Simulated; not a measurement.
# Ge2Ag2As, r2SCAN: a self-consistent calculation at fixed positions

Program: an electronic-structure code (development build), plane waves with its own PAW datasets. The cell is a known structure type with other elements put in, at an estimated volume. It was generated, and needn't be a real material.

## Input

Lengths are in Å, energies in eV and positions fractional. Keys for the starting density, mixing and convergence are left out.

```yaml
crystal:
  lattice:
    - [0.0, 4.36295, 0.0]
    - [4.36295, 0.0, 0.0]
    - [2.181475, 2.181475, -5.091696]
  atoms:
    - { symbol: Ge, position: [0.38, 0.38, 0.24] }
    - { symbol: Ge, position: [0.62, 0.62, 0.76] }
    - { symbol: Ag, position: [0.75, 0.25, 0.5] }
    - { symbol: Ag, position: [0.25, 0.75, 0.5] }
    - { symbol: As, position: [0.0, 0.0, 0.0] }
kpoints:
  mp_grid: { grid: [5, 5, 4], shift: [0.0, 0.0, 0.5] }
magnetization:
  spin_polarized: false
scf:
  occupations: { method: fermi_dirac }
  lower_state_search: "off"
hamiltonian:
  pseudopotentials: { kind: paw }
  xc: r2scan
basis:
  ecutwfc: 500
```

## Result

- Free energy: -28675.5057 eV per cell, -5735.1011 eV per atom (its zero depends on the PAW datasets)
- Energy extrapolated to zero smearing: -28675.4678 eV per cell
- Valence electrons: 81
- k-points at the start of the run: 30
- Spin: not polarised

Electrons near each atom are the smooth valence density's integral over a sphere (radii in Å: Ge 1.40, Ag 1.40, As 1.40). The spheres may overlap, only waves up to 11 Å⁻¹ are summed, and the values aren't ionic charges.

| Atom | Electrons |
|---|---|
| Ge 1 | 13.04 |
| Ge 2 | 13.04 |
| Ag 3 | 18.24 |
| Ag 4 | 18.24 |
| As 5 | 13.63 |

Long-wave Fourier components of the smooth valence density, as its integral over the cell times exp(-iG·r), in electrons:

| h k l | d, Å | Re | Im |
|---|---|---|---|
| 0 0 1 | 5.092 | -18.2 | 0.00 |
| 0 1 0 | 4.010 | -4.45 | 0.00 |
| 0 1 1 | 4.010 | -4.44 | 0.00 |
| 1 0 0 | 4.010 | -4.45 | 0.00 |
| 1 0 1 | 4.010 | -4.44 | 0.00 |
| 1 1 1 | 3.085 | 4.02 | 0.00 |
| 1 -1 0 | 3.085 | 4.04 | 0.00 |
| 0 1 2 | 2.679 | 20.7 | 0.00 |
| 0 1 -1 | 2.679 | 20.7 | 0.00 |
| 1 0 2 | 2.679 | 20.7 | 0.00 |
| 1 0 -1 | 2.679 | 20.7 | 0.00 |
| 1 1 0 | 2.639 | 33.0 | 0.00 |
| 1 1 2 | 2.639 | 33.0 | 0.00 |
| 1 -1 1 | 2.639 | 33.0 | 0.00 |

This state isn't known to be the ground state.
